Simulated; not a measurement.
# K7P6Zn3, r2SCAN: a self-consistent calculation at fixed positions

Program: an electronic-structure code (development build), plane waves with its own PAW datasets. The system is an isolated atom, molecule or cluster in a periodic box.

## Input

Lengths are in Å, energies in eV and positions fractional. Keys for the starting density, mixing and convergence are left out.

```yaml
crystal:
  lattice:
    - [14.75956, 0.0, 0.0]
    - [0.0, 14.75956, 0.0]
    - [0.0, 0.0, 14.75956]
  atoms:
    - { symbol: K, position: [0.5, 0.5, 0.5] }
    - { symbol: K, position: [0.237330353, 0.5, 0.5] }
    - { symbol: K, position: [0.762669647, 0.5, 0.5] }
    - { symbol: K, position: [0.368665176, 0.272521359, 0.5] }
    - { symbol: K, position: [0.631334824, 0.272521359, 0.5] }
    - { symbol: K, position: [0.631334824, 0.727478641, 0.5] }
    - { symbol: K, position: [0.368665176, 0.727478641, 0.5] }
    - { symbol: P, position: [0.5, 0.348347616, 0.649607306] }
    - { symbol: P, position: [0.631334824, 0.575826258, 0.649607306] }
    - { symbol: P, position: [0.368665176, 0.424173742, 0.350392694] }
    - { symbol: Zn, position: [0.5, 0.34834752, 0.322196589] }
    - { symbol: P, position: [0.631334824, 0.424173742, 0.350392694] }
    - { symbol: Zn, position: [0.368665176, 0.424173838, 0.677803411] }
    - { symbol: P, position: [0.368665176, 0.575826258, 0.649607306] }
    - { symbol: P, position: [0.5, 0.651652384, 0.350392694] }
    - { symbol: Zn, position: [0.5, 0.65165248, 0.677803411] }
kpoints:
  mp_grid: { grid: [1, 1, 1], shift: [0.0, 0.0, 0.0] }
magnetization:
  spin_polarized: false
scf:
  occupations: { method: fermi_dirac, width: 0.0181 }
  lower_state_search: "off"
hamiltonian:
  pseudopotentials: { kind: paw }
  xc: r2scan
basis:
  ecutwfc: 500
```

## Result

- Free energy: -25320.6483 eV per cell, -1582.5405 eV per atom (its zero depends on the PAW datasets)
- Energy extrapolated to zero smearing: -25320.6241 eV per cell
- Valence electrons: 129
- k-points at the start of the run: 1
- Spin: not polarised

Electrons near each atom are the smooth valence density's integral over a sphere (radii in Å: K 1.40, P 1.39, Zn 1.40). The spheres may overlap, only waves up to 11 Å⁻¹ are summed, and the values aren't ionic charges.

| Atom | Electrons |
|---|---|
| K 1 | 7.93 |
| K 2 | 7.83 |
| K 3 | 7.83 |
| K 4 | 7.84 |
| K 5 | 7.84 |
| K 6 | 7.84 |
| K 7 | 7.84 |
| P 8 | 4.22 |
| P 9 | 4.22 |
| P 10 | 4.21 |
| Zn 11 | 11.30 |
| P 12 | 4.21 |
| Zn 13 | 11.28 |
| P 14 | 4.46 |
| P 15 | 3.96 |
| Zn 16 | 11.28 |

Long-wave Fourier components of the smooth valence density, as its integral over the cell times exp(-iG·r), in electrons:

| h k l | d, Å | Re | Im |
|---|---|---|---|
| 0 0 1 | 14.760 | -92.3 | 10.6 |
| 0 1 0 | 14.760 | -78.7 | -5.37 |
| 1 0 0 | 14.760 | -86.2 | -8.64 |
| 0 1 1 | 10.437 | 40.3 | -6.84 |
| 0 1 -1 | 10.437 | 66.4 | 11.5 |
| 1 0 1 | 10.437 | 64.3 | -3.25 |
| 1 0 -1 | 10.437 | 49.0 | 10.8 |
| 1 1 0 | 10.437 | 44.3 | 11.2 |
| 1 -1 0 | 10.437 | 52.3 | 3.89 |
| 1 1 1 | 8.521 | -21.9 | -2.24 |
| 1 1 -1 | 8.521 | -32.2 | -7.47 |
| 1 -1 1 | 8.521 | -49.0 | 7.87 |
| 1 -1 -1 | 8.521 | -12.2 | -11.3 |
| 0 0 2 | 7.380 | 25.2 | -8.93 |

This state isn't known to be the ground state.
